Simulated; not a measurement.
# Th3Sb4, PBE with spin-orbit coupling: a self-consistent calculation at fixed positions

Program: an electronic-structure code (development build), plane waves with its own PAW datasets. The cell is a crystal's, with a point defect. It was generated, and needn't be a real material.

## Input

Lengths are in Å, energies in eV and positions fractional. Keys for the starting density, mixing and convergence are left out.

```yaml
crystal:
  lattice:
    - [-2.894016, 2.991942, 6.046223]
    - [3.124981, -3.180752, 6.256111]
    - [3.041036, 3.117884, 0.010539]
  atoms:
    - { symbol: Th, position: [0.987345, 0.512297, 0.480799] }
    - { symbol: Th, position: [0.490404, 0.004665, 0.493856] }
    - { symbol: Th, position: [0.489757, 0.525396, 0.980778] }
    - { symbol: Sb, position: [0.214991, 0.268078, 0.002339] }
    - { symbol: Sb, position: [0.237685, 0.755927, 0.493229] }
    - { symbol: Sb, position: [0.738994, 0.282447, 0.50332] }
    - { symbol: Sb, position: [0.762361, 0.758995, 0.022933] }
kpoints:
  mp_grid: { grid: [3, 3, 4], shift: [0.5, 0.5, 0.5] }
magnetization:
  noncollinear: true
  spin_orbit: true
scf:
  occupations: { method: fermi_dirac }
hamiltonian:
  pseudopotentials: { kind: paw_fr }
  xc: pbe
basis:
  ecutwfc: 420
```

## Result

- Free energy: -65871.9815 eV per cell, -9410.2831 eV per atom (its zero depends on the PAW datasets)
- Energy extrapolated to zero smearing: -65871.9215 eV per cell
- Valence electrons: 96
- k-points at the start of the run: 18
- Spin: spinor wavefunctions, with every site's spin moment under 0.01 μB

Electrons near each atom are the smooth valence density's integral over a sphere (radii in Å: Th 1.40, Sb 1.40). The spheres may overlap, only waves up to 11 Å⁻¹ are summed, and the values aren't ionic charges.

| Atom | Electrons |
|---|---|
| Th 1 | 8.66 |
| Th 2 | 8.49 |
| Th 3 | 8.58 |
| Sb 4 | 13.36 |
| Sb 5 | 13.34 |
| Sb 6 | 13.33 |
| Sb 7 | 13.42 |

Long-wave Fourier components of the smooth valence density, as its integral over the cell times exp(-iG·r), in electrons:

| h k l | d, Å | Re | Im |
|---|---|---|---|
| 0 1 0 | 7.219 | -12.5 | 2.31 |
| 1 0 0 | 6.897 | -5.25 | -0.13 |
| 1 1 0 | 6.146 | -8.69 | -2.04 |
| 0 0 1 | 4.354 | -6.76 | -2.35 |
| 1 -1 0 | 4.306 | -6.75 | -1.03 |
| 1 2 0 | 3.771 | -10.8 | 1.77 |
| 0 1 -1 | 3.758 | -6.20 | 0.67 |
| 1 0 1 | 3.721 | -1.58 | -1.68 |
| 0 1 1 | 3.699 | -2.12 | 0.00 |
| 1 0 -1 | 3.643 | -2.99 | 0.97 |
| 2 1 0 | 3.632 | -8.87 | -0.04 |
| 0 2 0 | 3.610 | -24.4 | 5.55 |
| 1 1 1 | 3.562 | -24.7 | 3.80 |
| 1 1 -1 | 3.543 | -25.2 | -1.92 |

This state isn't known to be the ground state.
